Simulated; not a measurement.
# Br6Cs2Lu, r2SCAN +U: a self-consistent calculation at fixed positions

Program: an electronic-structure code (development build), plane waves with its own PAW datasets. The cell is a known structure type with other elements put in, at an estimated volume. It was generated, and needn't be a real material.

## Input

Lengths are in Å, energies in eV and positions fractional. Keys for the starting density, mixing and convergence are left out.

```yaml
crystal:
  lattice:
    - [0.0, 5.543423, 5.543423]
    - [5.543423, 0.0, 5.543423]
    - [5.543423, 5.543423, 0.0]
  atoms:
    - { symbol: Br, position: [0.75, 0.25, 0.25] }
    - { symbol: Br, position: [0.25, 0.75, 0.25] }
    - { symbol: Br, position: [0.25, 0.75, 0.75] }
    - { symbol: Br, position: [0.75, 0.25, 0.75] }
    - { symbol: Br, position: [0.25, 0.25, 0.75] }
    - { symbol: Br, position: [0.75, 0.75, 0.25] }
    - { symbol: Cs, position: [0.25, 0.25, 0.25] }
    - { symbol: Cs, position: [0.75, 0.75, 0.75] }
    - { symbol: Lu, position: [0.0, 0.0, 0.0] }
kpoints:
  mp_grid: { grid: [3, 3, 3], shift: [0.0, 0.0, 0.0] }
magnetization:
  spin_polarized: false
scf:
  occupations: { method: fermi_dirac }
  lower_state_search: "off"
hamiltonian:
  pseudopotentials: { kind: paw }
  xc: r2scan
  hubbard:
    projectors: all-electron-ortho-atomic
    sites: [{ species: Lu, l: f, u_eff: 4.22 }]
basis:
  ecutwfc: 500
```

## Result

- Free energy: -42889.2201 eV per cell, -4765.4689 eV per atom (its zero depends on the PAW datasets)
- Energy extrapolated to zero smearing: -42889.0893 eV per cell
- Valence electrons: 85
- k-points at the start of the run: 4
- Spin: not polarised

Electrons near each atom are the smooth valence density's integral over a sphere (radii in Å: Br 1.40, Cs 1.40, Lu 1.40). The spheres may overlap, only waves up to 11 Å⁻¹ are summed, and the values aren't ionic charges.

| Atom | Electrons |
|---|---|
| Br 1 | 6.06 |
| Br 2 | 6.06 |
| Br 3 | 6.06 |
| Br 4 | 6.06 |
| Br 5 | 6.06 |
| Br 6 | 6.06 |
| Cs 7 | 6.67 |
| Cs 8 | 6.67 |
| Lu 9 | 22.76 |

Eigenvalues of the Hubbard occupation matrices (for one spin):

- Lu 9 4f: 1.00 1.00 1.00 1.00 1.00 1.00 1.00

Long-wave Fourier components of the smooth valence density, as its integral over the cell times exp(-iG·r), in electrons:

| h k l | d, Å | Re | Im |
|---|---|---|---|
| 0 0 1 | 6.401 | 22.4 | 0.00 |
| 0 1 0 | 6.401 | 22.4 | 0.00 |
| 1 0 0 | 6.401 | 22.4 | 0.00 |
| 1 1 1 | 6.401 | 22.4 | 0.00 |
| 0 1 1 | 5.543 | 20.3 | 0.00 |
| 1 0 1 | 5.543 | 20.3 | 0.00 |
| 1 1 0 | 5.543 | 20.3 | 0.00 |
| 0 1 -1 | 3.920 | 20.1 | 0.00 |
| 1 0 -1 | 3.920 | 20.1 | 0.00 |
| 1 1 2 | 3.920 | 20.1 | 0.00 |
| 1 2 1 | 3.920 | 20.1 | 0.00 |
| 1 -1 0 | 3.920 | 20.1 | 0.00 |
| 2 1 1 | 3.920 | 20.1 | 0.00 |
| 0 1 2 | 3.343 | 18.1 | 0.00 |

This state isn't known to be the ground state.
